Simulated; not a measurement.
# Ba4Sb4Zn2, HSE06: a self-consistent calculation at fixed positions

Program: an electronic-structure code (development build), plane waves with its own PAW datasets. The cell is strained, with displaced atoms. It was generated, and needn't be a real material.

## Input

Lengths are in Å, energies in eV and positions fractional. Keys for the starting density, mixing and convergence are left out.

```yaml
crystal:
  lattice:
    - [-0.129585, 0.107589, 6.947453]
    - [7.121689, -3.659523, 3.286563]
    - [7.173859, 3.507392, -3.549711]
  atoms:
    - { symbol: Ba, position: [0.322393, 0.063024, 0.640704] }
    - { symbol: Ba, position: [0.692811, 0.975125, 0.309802] }
    - { symbol: Ba, position: [0.15542, 0.689681, 0.051638] }
    - { symbol: Ba, position: [0.788251, 0.318996, 0.950665] }
    - { symbol: Sb, position: [0.28407, 0.817114, 0.409298] }
    - { symbol: Sb, position: [0.765952, 0.144045, 0.610995] }
    - { symbol: Sb, position: [0.229052, 0.415899, 0.808306] }
    - { symbol: Sb, position: [0.758968, 0.612929, 0.138317] }
    - { symbol: Zn, position: [0.206742, 0.515359, 0.455933] }
    - { symbol: Zn, position: [0.791431, 0.494132, 0.507289] }
kpoints:
  mp_grid: { grid: [2, 2, 2], shift: [0, 0, 0] }
magnetization:
  spin_polarized: false
scf:
  occupations: { method: methfessel_paxton, width: 0.2186 }
hamiltonian:
  pseudopotentials: { kind: paw }
  xc: hse06
basis:
  ecutwfc: 420
```

## Result

The hybrid ran on the mesh above. Its free energy and density were then corrected to a 4×3×3 mesh, by adding the change that a PBE run showed between the two meshes.

- Free energy: -56419.2043 eV per cell, -5641.9204 eV per atom (its zero depends on the PAW datasets)
- Valence electrons: 124
- k-points at the start of the run: 8
- Spin: not polarised

Electrons near each atom are the smooth valence density's integral over a sphere (radii in Å: Ba 1.40, Sb 1.40, Zn 1.40). The spheres may overlap, only waves up to 11 Å⁻¹ are summed, and the values aren't ionic charges.

| Atom | Electrons |
|---|---|
| Ba 1 | 7.35 |
| Ba 2 | 7.35 |
| Ba 3 | 7.38 |
| Ba 4 | 7.36 |
| Sb 5 | 13.19 |
| Sb 6 | 13.17 |
| Sb 7 | 13.21 |
| Sb 8 | 13.19 |
| Zn 9 | 11.13 |
| Zn 10 | 11.02 |

Long-wave Fourier components of the smooth valence density, as its integral over the cell times exp(-iG·r), in electrons:

| h k l | d, Å | Re | Im |
|---|---|---|---|
| 0 1 1 | 7.143 | 21.4 | 2.16 |
| 0 1 0 | 6.534 | -21.2 | 2.73 |
| 0 0 1 | 6.427 | -22.7 | -0.09 |
| 1 0 -1 | 6.335 | -5.48 | 5.07 |
| 1 1 0 | 6.156 | 1.02 | 3.32 |
| 1 0 0 | 5.098 | 6.42 | 1.45 |
| 1 1 -1 | 4.947 | 1.31 | 0.17 |
| 1 -1 -1 | 4.233 | 29.2 | -7.47 |
| 1 0 -2 | 4.090 | -23.3 | 4.98 |
| 1 1 1 | 4.071 | -17.5 | 1.49 |
| 1 2 0 | 4.044 | 25.9 | -0.22 |
| 0 2 1 | 4.021 | -22.7 | 3.17 |
| 1 -1 -2 | 3.995 | -3.17 | -4.03 |
| 0 1 2 | 3.947 | -18.0 | -0.38 |

This state isn't known to be the ground state.
